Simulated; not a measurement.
# Mn2C2O6, PBE: a self-consistent calculation at fixed positions

Program: an electronic-structure code (development build), plane waves with its own PAW datasets. The cell matches entry 1548822 of the Crystallography Open Database, at 1.037 times its volume per atom.

## Input

Lengths are in Å, energies in eV and positions fractional. Keys for the starting density, mixing and convergence are left out.

```yaml
crystal:
  lattice:
    - [4.831841, 0.0, 0.0]
    - [-2.415921, 4.184498, 0.0]
    - [0.0, -2.789662, 5.278278]
  atoms:
    - { symbol: Mn, position: [0.0, 0.0, 0.0] }
    - { symbol: Mn, position: [0.5, 0.0, 0.5] }
    - { symbol: C, position: [0.25, 0.5, 0.75] }
    - { symbol: C, position: [0.75, 0.5, 0.25] }
    - { symbol: O, position: [0.5195, 0.5, 0.75] }
    - { symbol: O, position: [0.25, 0.7695, 0.75] }
    - { symbol: O, position: [0.9805, 0.2305, 0.75] }
    - { symbol: O, position: [0.4805, 0.5, 0.25] }
    - { symbol: O, position: [0.75, 0.2305, 0.25] }
    - { symbol: O, position: [0.0195, 0.7695, 0.25] }
kpoints:
  mp_grid: { grid: [5, 5, 4], shift: [0.0, 0.0, 0.5] }
magnetization:
  spin_polarized: false
scf:
  occupations: { method: fermi_dirac }
  lower_state_search: "off"
hamiltonian:
  pseudopotentials: { kind: paw }
  xc: pbe
basis:
  ecutwfc: 420
```

## Result

- Free energy: -11698.2303 eV per cell, -1169.8230 eV per atom (its zero depends on the PAW datasets)
- Energy extrapolated to zero smearing: -11697.9952 eV per cell
- Valence electrons: 74
- k-points at the start of the run: 30
- Spin: not polarised

Electrons near each atom are the smooth valence density's integral over a sphere (radii in Å: Mn 1.40, C 1.06, O 0.95). The spheres may overlap, only waves up to 11 Å⁻¹ are summed, and the values aren't ionic charges.

| Atom | Electrons |
|---|---|
| Mn 1 | 14.08 |
| Mn 2 | 14.08 |
| C 3 | 5.76 |
| C 4 | 5.76 |
| O 5 | 5.90 |
| O 6 | 5.90 |
| O 7 | 5.90 |
| O 8 | 5.90 |
| O 9 | 5.90 |
| O 10 | 5.90 |

Long-wave Fourier components of the smooth valence density, as its integral over the cell times exp(-iG·r), in electrons:

| h k l | d, Å | Re | Im |
|---|---|---|---|
| 0 1 0 | 3.700 | 10.7 | 0.00 |
| 1 0 -1 | 3.700 | 10.7 | 0.00 |
| 1 -1 1 | 3.700 | 10.7 | 0.00 |
| 1 0 1 | 2.876 | 30.4 | 0.00 |
| 1 -1 -1 | 2.876 | 30.4 | 0.00 |
| 0 1 -2 | 2.876 | 30.4 | 0.00 |
| 0 0 2 | 2.639 | -8.61 | 0.00 |
| 2 -1 0 | 2.416 | 11.7 | 0.00 |
| 1 1 -1 | 2.416 | 11.7 | 0.00 |
| 1 -2 1 | 2.416 | 11.7 | 0.00 |
| 1 1 -2 | 2.197 | -15.0 | 0.00 |
| 2 -1 1 | 2.197 | -15.0 | 0.00 |
| 2 -1 -1 | 2.197 | 15.0 | 0.00 |
| 1 1 0 | 2.197 | 15.0 | 0.00 |

This state isn't known to be the ground state.
